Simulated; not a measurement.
# N2, PBE: a self-consistent calculation at fixed positions

Program: an electronic-structure code (development build), plane waves with its own PAW datasets. The cell is a known structure type with other elements put in, then strained and with its atoms displaced. It was generated, and needn't be a real material.

## Input

Lengths are in Å, energies in eV and positions fractional. Keys for the starting density, mixing and convergence are left out.

```yaml
crystal:
  lattice:
    - [0.00879, 1.938292, 1.826155]
    - [1.95852, -0.036069, 1.871014]
    - [2.045972, 2.070603, -0.123521]
  atoms:
    - { symbol: "N", position: [0.104793, 0.980889, 0.888865] }
    - { symbol: "N", position: [0.422774, 0.454764, 0.600856] }
kpoints:
  mp_grid: { grid: [8, 8, 7], shift: [0.0, 0.5, 0.0] }
magnetization:
  spin_polarized: false
scf:
  occupations: { method: cold, width: 0.1369 }
  lower_state_search: "off"
hamiltonian:
  pseudopotentials: { kind: paw }
  xc: pbe
basis:
  ecutwfc: 420
```

## Result

- Free energy: -762.7921 eV per cell, -381.3960 eV per atom (its zero depends on the PAW datasets)
- Energy extrapolated to zero smearing: -762.7920 eV per cell
- Valence electrons: 10
- k-points at the start of the run: 224
- Spin: not polarised

Electrons near each atom are the smooth valence density's integral over a sphere (radii in Å: N 1.02). The spheres may overlap, only waves up to 11 Å⁻¹ are summed, and the values aren't ionic charges.

| Atom | Electrons |
|---|---|
| N 1 | 4.69 |
| N 2 | 4.69 |

Long-wave Fourier components of the smooth valence density, as its integral over the cell times exp(-iG·r), in electrons:

| h k l | d, Å | Re | Im |
|---|---|---|---|
| 0 0 1 | 2.413 | -0.09 | 2.91 |
| 0 1 0 | 2.277 | 0.07 | -0.35 |
| 1 1 1 | 2.216 | -0.01 | 0.07 |
| 1 0 0 | 2.209 | -0.20 | -2.27 |
| 1 0 1 | 2.015 | 3.92 | -0.21 |
| 0 1 1 | 1.995 | 3.29 | 0.79 |
| 1 1 0 | 1.904 | 2.96 | 0.34 |
| 1 1 2 | 1.451 | 1.50 | 0.27 |
| 0 1 -1 | 1.446 | 1.40 | 0.24 |
| 1 0 -1 | 1.404 | 0.66 | -0.08 |
| 1 -1 0 | 1.387 | 1.42 | -0.42 |
| 1 2 1 | 1.353 | 1.42 | 0.52 |
| 2 1 1 | 1.329 | 1.22 | 0.07 |
| 1 0 2 | 1.259 | 0.02 | 0.73 |

This state isn't known to be the ground state.
